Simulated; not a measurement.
# Ag2O4Cu2, PBE +U: a self-consistent calculation at fixed positions

Program: an electronic-structure code (development build), plane waves with its own PAW datasets. The cell matches entry 3000420 of the Crystallography Open Database, at 1.019 times its volume per atom.

## Input

Lengths are in Å, energies in eV and positions fractional. Keys for the starting density, mixing and convergence are left out.

```yaml
crystal:
  lattice:
    - [1.52906688, -0.88281462, 12.47095897]
    - [-1.52906688, 0.88280456, 6.23547948]
    - [1.52906688, 2.64842373, 0.0]
  atoms:
    - { symbol: Ag, position: [0.0, 0.0, 0.0] }
    - { symbol: Ag, position: [0.5, 0.0, 0.5] }
    - { symbol: O, position: [0.1112, 0.1112, 0.0] }
    - { symbol: O, position: [0.6112, 0.1112, 0.5] }
    - { symbol: O, position: [0.3888, 0.8888, 0.5] }
    - { symbol: O, position: [0.8888, 0.8888, 0.0] }
    - { symbol: Cu, position: [0.0, 0.5, 0.5], spin: 1.0 }
    - { symbol: Cu, position: [0.5, 0.5, 0.0], spin: 1.0 }
kpoints:
  mp_grid: { grid: [4, 7, 6], shift: [0.0, 0.0, 0.5] }
magnetization:
  spin_polarized: true
scf:
  occupations: { method: fermi_dirac }
hamiltonian:
  pseudopotentials: { kind: paw }
  xc: pbe
  hubbard:
    projectors: all-electron-ortho-atomic
    sites: [{ species: Cu, l: d, u_eff: 1.12 }]
basis:
  ecutwfc: 420
```

## Result

- Free energy: -30693.2185 eV per cell, -3836.6523 eV per atom (its zero depends on the PAW datasets)
- Energy extrapolated to zero smearing: -30693.1480 eV per cell
- Valence electrons: 100
- k-points at the start of the run: 45
- Spin: collinear
- Total spin moment of the cell: about 3.2 μB

Electrons near each atom are the smooth valence density's integral over a sphere (radii in Å: Ag 1.40, O 0.95, Cu 1.40). The spheres may overlap, only waves up to 11 Å⁻¹ are summed, and the values aren't ionic charges. The spin moments are the program's own, from other spheres that don't overlap.

| Atom | Electrons | Spin moment, μB |
|---|---|---|
| Ag 1 | 18.07 | 0.05 |
| Ag 2 | 18.07 | 0.05 |
| O 3 | 5.59 | 0.36 |
| O 4 | 5.59 | 0.36 |
| O 5 | 5.59 | 0.36 |
| O 6 | 5.59 | 0.36 |
| Cu 7 | 18.92 | 0.74 |
| Cu 8 | 18.92 | 0.74 |

Long-wave Fourier components of the smooth valence density, as the integral over the cell of the density times exp(-iG·r), in electrons:

| h k l | d, Å | Re | Im |
|---|---|---|---|
| 2 1 0 | 6.236 | -12.4 | 0.00 |
| 4 2 0 | 3.118 | 46.1 | 0.00 |
| 1 0 1 | 2.622 | 7.80 | 0.00 |
| 1 0 -1 | 2.622 | 7.80 | 0.00 |
| 0 1 0 | 2.622 | 7.80 | 0.00 |
| 1 1 1 | 2.548 | 51.2 | 0.00 |
| 1 1 -1 | 2.548 | 51.2 | 0.00 |
| 2 0 0 | 2.548 | 51.2 | 0.00 |
| 3 1 1 | 2.304 | 31.7 | 0.00 |
| 3 1 -1 | 2.304 | 31.7 | 0.00 |
| 2 2 0 | 2.304 | 31.7 | 0.00 |
| 3 2 1 | 2.162 | -17.8 | 0.00 |
| 3 2 -1 | 2.162 | -17.8 | 0.00 |
| 4 1 0 | 2.162 | -17.8 | 0.00 |

This state isn't known to be the ground state.
